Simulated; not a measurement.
# Yb4Au2, PBE: a self-consistent calculation at fixed positions

Program: an electronic-structure code (development build), plane waves with its own PAW datasets. The cell is a known structure type with other elements put in, then strained and with its atoms displaced. It was generated, and needn't be a real material.

## Input

Lengths are in Å, energies in eV and positions fractional. Keys for the starting density, mixing and convergence are left out.

```yaml
crystal:
  lattice:
    - [0.077377, -0.070561, 5.247846]
    - [3.387752, -3.305177, 2.719723]
    - [3.438149, 3.432951, -2.619509]
  atoms:
    - { symbol: Yb, position: [0.663003, 0.508932, 0.826864] }
    - { symbol: Yb, position: [0.117754, 0.19171, 0.523326] }
    - { symbol: Yb, position: [0.289106, 0.53721, 0.153581] }
    - { symbol: Yb, position: [0.851218, 0.834611, 0.540708] }
    - { symbol: Au, position: [0.264071, 0.96475, 0.009351] }
    - { symbol: Au, position: [0.785036, 0.004199, 0.033961] }
kpoints:
  mp_grid: { grid: [5, 4, 4], shift: [0.5, 0.0, 0.0] }
magnetization:
  spin_polarized: false
scf:
  occupations: { method: fermi_dirac }
  lower_state_search: "off"
hamiltonian:
  pseudopotentials: { kind: paw }
  xc: pbe
basis:
  ecutwfc: 420
```

## Result

- Free energy: -81477.4425 eV per cell, -13579.5737 eV per atom (its zero depends on the PAW datasets)
- Energy extrapolated to zero smearing: -81477.3193 eV per cell
- Valence electrons: 134
- k-points at the start of the run: 42
- Spin: not polarised

Electrons near each atom are the smooth valence density's integral over a sphere (radii in Å: Yb 1.40, Au 1.40). The spheres may overlap, only waves up to 11 Å⁻¹ are summed, and the values aren't ionic charges.

| Atom | Electrons |
|---|---|
| Yb 1 | 22.39 |
| Yb 2 | 22.34 |
| Yb 3 | 22.53 |
| Yb 4 | 22.38 |
| Au 5 | 18.37 |
| Au 6 | 18.37 |

Long-wave Fourier components of the smooth valence density, as the integral over the cell of the density times exp(-iG·r), in electrons:

| h k l | d, Å | Re | Im |
|---|---|---|---|
| 0 0 1 | 4.860 | 12.1 | 5.20 |
| 0 1 0 | 4.676 | 8.16 | 7.37 |
| 1 1 0 | 4.220 | 8.97 | -0.42 |
| 1 1 -1 | 4.178 | -0.43 | 4.94 |
| 1 0 -1 | 4.098 | -0.85 | -5.09 |
| 1 0 0 | 4.066 | 12.8 | -0.03 |
| 0 1 1 | 3.410 | -6.48 | 5.12 |
| 0 1 -1 | 3.331 | -8.78 | 8.58 |
| 1 1 1 | 2.675 | 45.7 | -0.89 |
| 1 1 -2 | 2.644 | -42.6 | -2.17 |
| 1 0 -2 | 2.642 | 43.9 | 9.11 |
| 1 2 0 | 2.642 | -40.0 | 4.61 |
| 2 1 -1 | 2.622 | 37.0 | 13.3 |
| 1 0 1 | 2.616 | -47.4 | -4.84 |

This state isn't known to be the ground state.
